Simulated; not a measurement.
# Os2, PBE: a self-consistent calculation at fixed positions

Program: an electronic-structure code (development build), plane waves with its own PAW datasets. The cell matches entry 1534943 of the Crystallography Open Database, at 0.987 times its volume per atom.

## Input

Lengths are in Å, energies in eV and positions fractional. Keys for the starting density, mixing and convergence are left out.

```yaml
crystal:
  lattice:
    - [0.0, 1.93663534, 1.93663534]
    - [1.93663534, 0.0, 1.93663534]
    - [3.87327069, 3.87327069, 0.0]
  atoms:
    - { symbol: Os, position: [0.0, 0.0, 0.0], spin: 2, spin_axis: [-0.53616, -0.79227, 0.29126] }
    - { symbol: Os, position: [0.0, 0.0, 0.5], spin: 2, spin_axis: [0.91359, 0.40531, -0.03276] }
kpoints:
  mp_grid: { grid: [8, 8, 4], shift: [0.0, 0.0, 0.0] }
magnetization:
  noncollinear: true
  spin_orbit: false
scf:
  occupations: { method: fermi_dirac }
hamiltonian:
  pseudopotentials: { kind: paw }
  xc: pbe
basis:
  ecutwfc: 420
```

## Result

- Free energy: -22768.8739 eV per cell, -11384.4370 eV per atom (its zero depends on the PAW datasets)
- Energy extrapolated to zero smearing: -22768.8418 eV per cell
- Valence electrons: 32
- k-points at the start of the run: 256 (the crystal's symmetry wasn't imposed)
- Spin: spinor wavefunctions, with every site's spin moment under 0.01 μB

Electrons near each atom are the smooth valence density's integral over a sphere (radii in Å: Os 1.40). The spheres may overlap, only waves up to 11 Å⁻¹ are summed, and the values aren't ionic charges.

| Atom | Electrons |
|---|---|
| Os 1 | 15.06 |
| Os 2 | 15.06 |

Long-wave Fourier components of the smooth valence density, as its integral over the cell times exp(-iG·r), in electrons:

| h k l | d, Å | Re | Im |
|---|---|---|---|
| 0 0 2 | 2.236 | 12.3 | 0.00 |
| 1 1 2 | 2.236 | 12.3 | 0.00 |
| 1 0 0 | 2.236 | 12.3 | 0.00 |
| 0 1 0 | 2.236 | 12.3 | 0.00 |
| 0 1 2 | 1.937 | 9.49 | 0.00 |
| 1 0 2 | 1.937 | 9.49 | 0.00 |
| 1 1 0 | 1.937 | 9.49 | 0.00 |
| 1 1 4 | 1.369 | 3.87 | 0.00 |
| 0 1 -2 | 1.369 | 3.87 | 0.00 |
| 1 0 -2 | 1.369 | 3.87 | 0.00 |
| 1 -1 0 | 1.369 | 3.87 | 0.00 |
| 2 1 2 | 1.369 | 3.87 | 0.00 |
| 1 2 2 | 1.369 | 3.87 | 0.00 |
| 0 1 4 | 1.168 | 1.87 | 0.00 |

This state isn't known to be the ground state.
